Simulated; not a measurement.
# NdO6C3H3, revPBE: a self-consistent calculation at fixed positions

Program: an electronic-structure code (development build), plane waves with its own PAW datasets. The cell matches entry 7004547 of the Crystallography Open Database, at 1.016 times its volume per atom.

## Input

Lengths are in Å, energies in eV and positions fractional. Keys for the starting density, mixing and convergence are left out.

```yaml
crystal:
  lattice:
    - [5.32461305, 3.07416521, 1.36193986]
    - [-5.32461305, 3.07416521, 1.36193986]
    - [0.0, -6.14833042, 1.36193986]
  atoms:
    - { symbol: Nd, position: [0.7992, 0.7993, 0.7992] }
    - { symbol: O, position: [0.21141, 0.21139, 0.4659] }
    - { symbol: O, position: [0.4659, 0.21141, 0.21139] }
    - { symbol: O, position: [0.21139, 0.4659, 0.21141] }
    - { symbol: O, position: [0.9155, 0.5133, 0.9155] }
    - { symbol: O, position: [0.9155, 0.9155, 0.5133] }
    - { symbol: O, position: [0.5133, 0.9155, 0.9155] }
    - { symbol: C, position: [0.18558, 0.64424, 0.18558] }
    - { symbol: C, position: [0.18558, 0.18558, 0.64424] }
    - { symbol: C, position: [0.64424, 0.18558, 0.18558] }
    - { symbol: H, position: [0.3843, 0.8939, 0.3843] }
    - { symbol: H, position: [0.3843, 0.3843, 0.8939] }
    - { symbol: H, position: [0.8939, 0.3843, 0.3843] }
kpoints:
  mp_grid: { grid: [5, 5, 5], shift: [0.0, 0.0, 0.0] }
magnetization:
  spin_polarized: true
scf:
  occupations: { method: fermi_dirac }
hamiltonian:
  pseudopotentials: { kind: paw }
  xc: revpbe
total_charge: 1
basis:
  ecutwfc: 420
```

## Result

- Free energy: -11560.0248 eV per cell, -889.2327 eV per atom (its zero depends on the PAW datasets)
- Energy extrapolated to zero smearing: -11559.9217 eV per cell
- Valence electrons: 64
- k-points at the start of the run: 63
- Spin: collinear
- Total spin moment of the cell: about 2.1 μB

Electrons near each atom are the smooth valence density's integral over a sphere (radii in Å: Nd 1.40, O 0.95, C 1.06, H 0.66). The spheres may overlap, only waves up to 11 Å⁻¹ are summed, and the values aren't ionic charges. The spin moments are the program's own, from other spheres that don't overlap.

| Atom | Electrons | Spin moment, μB |
|---|---|---|
| Nd 1 | 11.19 | 2.67 |
| O 2 | 5.93 | -0.04 |
| O 3 | 5.93 | -0.04 |
| O 4 | 5.93 | -0.04 |
| O 5 | 5.91 | -0.09 |
| O 6 | 5.91 | -0.09 |
| O 7 | 5.91 | -0.08 |
| C 8 | 5.71 | 0.00 |
| C 9 | 5.71 | 0.00 |
| C 10 | 5.71 | 0.00 |
| H 11 | 1.10 | -0.01 |
| H 12 | 1.10 | -0.01 |
| H 13 | 1.10 | -0.01 |

Long-wave Fourier components of the smooth valence density, as its integral over the cell times exp(-iG·r), in electrons:

| h k l | d, Å | Re | Im |
|---|---|---|---|
| 1 -1 0 | 5.325 | 8.28 | 0.01 |
| 0 1 -1 | 5.325 | 8.28 | -0.01 |
| 1 0 -1 | 5.325 | 8.28 | 0.00 |
| 0 1 0 | 3.736 | 3.47 | -0.79 |
| 1 0 0 | 3.736 | 3.47 | -0.79 |
| 0 0 1 | 3.736 | 3.47 | -0.79 |
| 1 -2 1 | 3.074 | -7.01 | -1.71 |
| 2 -1 -1 | 3.074 | -7.01 | 1.73 |
| 1 1 -2 | 3.074 | -7.01 | -1.72 |
| 1 -1 1 | 3.058 | -14.5 | 9.12 |
| 1 -1 -1 | 3.058 | -14.5 | -9.11 |
| 1 1 -1 | 3.058 | -14.5 | 9.12 |
| 2 -2 0 | 2.662 | 15.1 | 0.01 |
| 0 2 -2 | 2.662 | 15.1 | -0.01 |

This state isn't known to be the ground state. An open f shell has many self-consistent states, and a run often ends in a higher one.
